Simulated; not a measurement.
# O8Na4Tb4, a composed functional: a self-consistent calculation at fixed positions

Program: an electronic-structure code (development build), plane waves with its own PAW datasets. The cell is a known structure type with other elements put in, at an estimated volume. It was generated, and needn't be a real material.

## Input

Lengths are in Å, energies in eV and positions fractional. Keys for the starting density, mixing and convergence are left out.

```yaml
crystal:
  lattice:
    - [-0.066634, 6.669503, 3.351484]
    - [4.98248, 0.0, 3.351484]
    - [5.115748, 0.0, -3.351484]
  atoms:
    - { symbol: O, position: [0.125, 0.1775, 0.0525] }
    - { symbol: O, position: [0.125, 0.6975, 0.5725] }
    - { symbol: O, position: [0.875, 0.8225, 0.9475] }
    - { symbol: O, position: [0.875, 0.3025, 0.4275] }
    - { symbol: O, position: [0.624, 0.938, 0.262] }
    - { symbol: O, position: [0.624, 0.438, 0.862] }
    - { symbol: O, position: [0.376, 0.062, 0.738] }
    - { symbol: O, position: [0.376, 0.562, 0.138] }
    - { symbol: Na, position: [0.124, 0.438, 0.312] }
    - { symbol: Na, position: [0.876, 0.562, 0.688] }
    - { symbol: Na, position: [0.624, 0.188, 0.562] }
    - { symbol: Na, position: [0.376, 0.812, 0.438] }
    - { symbol: Tb, position: [0.624, 0.688, 0.062] }
    - { symbol: Tb, position: [0.376, 0.312, 0.938] }
    - { symbol: Tb, position: [0.108, 0.946, 0.804] }
    - { symbol: Tb, position: [0.892, 0.054, 0.196] }
kpoints:
  mp_grid: { grid: [3, 4, 4], shift: [0.5, 0.5, 0.0] }
magnetization:
  spin_polarized: false
scf:
  occupations: { method: fermi_dirac }
  lower_state_search: "off"
hamiltonian:
  pseudopotentials: { kind: paw }
  xc: { exchange: { slater: 0.85, pbe: 0.15 }, correlation: lyp }
basis:
  ecutwfc: 420
```

## Result

- Free energy: -49027.5995 eV per cell, -3064.2250 eV per atom (its zero depends on the PAW datasets)
- Energy extrapolated to zero smearing: -49026.1084 eV per cell
- Valence electrons: 160
- k-points at the start of the run: 24
- Spin: not polarised

Electrons near each atom are the smooth valence density's integral over a sphere (radii in Å: O 0.95, Na 1.40, Tb 1.40). The spheres may overlap, only waves up to 11 Å⁻¹ are summed, and the values aren't ionic charges.

| Atom | Electrons |
|---|---|
| O 1 | 5.58 |
| O 2 | 5.58 |
| O 3 | 5.58 |
| O 4 | 5.58 |
| O 5 | 5.60 |
| O 6 | 5.60 |
| O 7 | 5.60 |
| O 8 | 5.60 |
| Na 9 | 8.43 |
| Na 10 | 8.43 |
| Na 11 | 8.41 |
| Na 12 | 8.41 |
| Tb 13 | 17.06 |
| Tb 14 | 17.06 |
| Tb 15 | 16.98 |
| Tb 16 | 16.98 |

Long-wave Fourier components of the smooth valence density, as the integral over the cell of the density times exp(-iG·r), in electrons:

| h k l | d, Å | Re | Im |
|---|---|---|---|
| 1 0 0 | 6.670 | 2.18 | 0.00 |
| 0 0 1 | 5.192 | 25.5 | 0.00 |
| 1 0 -1 | 5.192 | -25.5 | 0.00 |
| 0 1 0 | 5.111 | 10.1 | 0.00 |
| 1 1 0 | 5.111 | 10.1 | 0.00 |
| 1 1 1 | 4.025 | -2.81 | 0.00 |
| 1 -1 -1 | 4.025 | 2.81 | 0.00 |
| 1 0 1 | 3.491 | 3.09 | 0.00 |
| 2 0 -1 | 3.491 | -3.09 | 0.00 |
| 1 -1 0 | 3.466 | 19.0 | 0.00 |
| 2 1 0 | 3.466 | 19.0 | 0.00 |
| 2 0 0 | 3.335 | 6.22 | 0.00 |
| 0 1 -1 | 2.995 | -1.00 | 0.00 |
| 2 1 -1 | 2.995 | 1.00 | 0.00 |

This state isn't known to be the ground state. Spin polarisation was switched off, and a magnetic state may lie much lower.
